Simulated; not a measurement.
# I6Y2, PBE: a self-consistent calculation at fixed positions

Program: an electronic-structure code (development build), plane waves with its own PAW datasets. The cell matches entry 2206574 of the Crystallography Open Database, at 0.985 times its volume per atom.

## Input

Lengths are in Å, energies in eV and positions fractional. Keys for the starting density, mixing and convergence are left out.

```yaml
crystal:
  lattice:
    - [7.449006, 0.0, 0.0]
    - [-3.724503, 6.451036, 0.0]
    - [-3.724503, 2.150345, 6.925235]
  atoms:
    - { symbol: I, position: [0.07123, 0.58246, 0.24936] }
    - { symbol: I, position: [0.41754, 0.23941, 0.24936] }
    - { symbol: I, position: [0.76059, 0.92877, 0.24936] }
    - { symbol: I, position: [0.92877, 0.41754, 0.75064] }
    - { symbol: I, position: [0.58246, 0.76059, 0.75064] }
    - { symbol: I, position: [0.23941, 0.07123, 0.75064] }
    - { symbol: "Y", position: [0.16627, 0.83373, 0.49881] }
    - { symbol: "Y", position: [0.83373, 0.16627, 0.50119] }
kpoints:
  mp_grid: { grid: [3, 3, 3], shift: [0.0, 0.0, 0.0] }
magnetization:
  spin_polarized: false
scf:
  occupations: { method: fermi_dirac }
  lower_state_search: "off"
hamiltonian:
  pseudopotentials: { kind: paw }
  xc: pbe
basis:
  ecutwfc: 420
```

## Result

- Free energy: -52786.2054 eV per cell, -6598.2757 eV per atom (its zero depends on the PAW datasets)
- Energy extrapolated to zero smearing: -52786.2054 eV per cell
- Valence electrons: 124
- k-points at the start of the run: 6
- Spin: not polarised

Electrons near each atom are the smooth valence density's integral over a sphere (radii in Å: I 1.40, Y 1.40). The spheres may overlap, only waves up to 11 Å⁻¹ are summed, and the values aren't ionic charges.

| Atom | Electrons |
|---|---|
| I 1 | 15.14 |
| I 2 | 15.14 |
| I 3 | 15.14 |
| I 4 | 15.14 |
| I 5 | 15.14 |
| I 6 | 15.14 |
| Y 7 | 8.79 |
| Y 8 | 8.79 |

Long-wave Fourier components of the smooth valence density, as its integral over the cell times exp(-iG·r), in electrons:

| h k l | d, Å | Re | Im |
|---|---|---|---|
| 0 0 1 | 6.925 | -17.9 | 0.00 |
| 1 0 0 | 6.161 | 11.7 | 0.00 |
| 1 -1 -1 | 6.161 | 11.7 | 0.00 |
| 0 1 0 | 6.161 | 11.7 | 0.00 |
| 1 0 -1 | 5.480 | -10.1 | 0.00 |
| 1 -1 0 | 5.480 | -10.1 | 0.00 |
| 0 1 1 | 5.480 | -10.1 | 0.00 |
| 1 0 1 | 4.046 | -5.14 | 0.00 |
| 1 -1 -2 | 4.046 | -5.14 | 0.00 |
| 0 1 -1 | 4.046 | -5.14 | 0.00 |
| 2 -1 -1 | 3.724 | -22.7 | 0.00 |
| 1 1 0 | 3.724 | -22.7 | 0.00 |
| 1 -2 -1 | 3.724 | -22.7 | 0.00 |
| 0 1 2 | 3.493 | 3.59 | 0.00 |

This state isn't known to be the ground state.
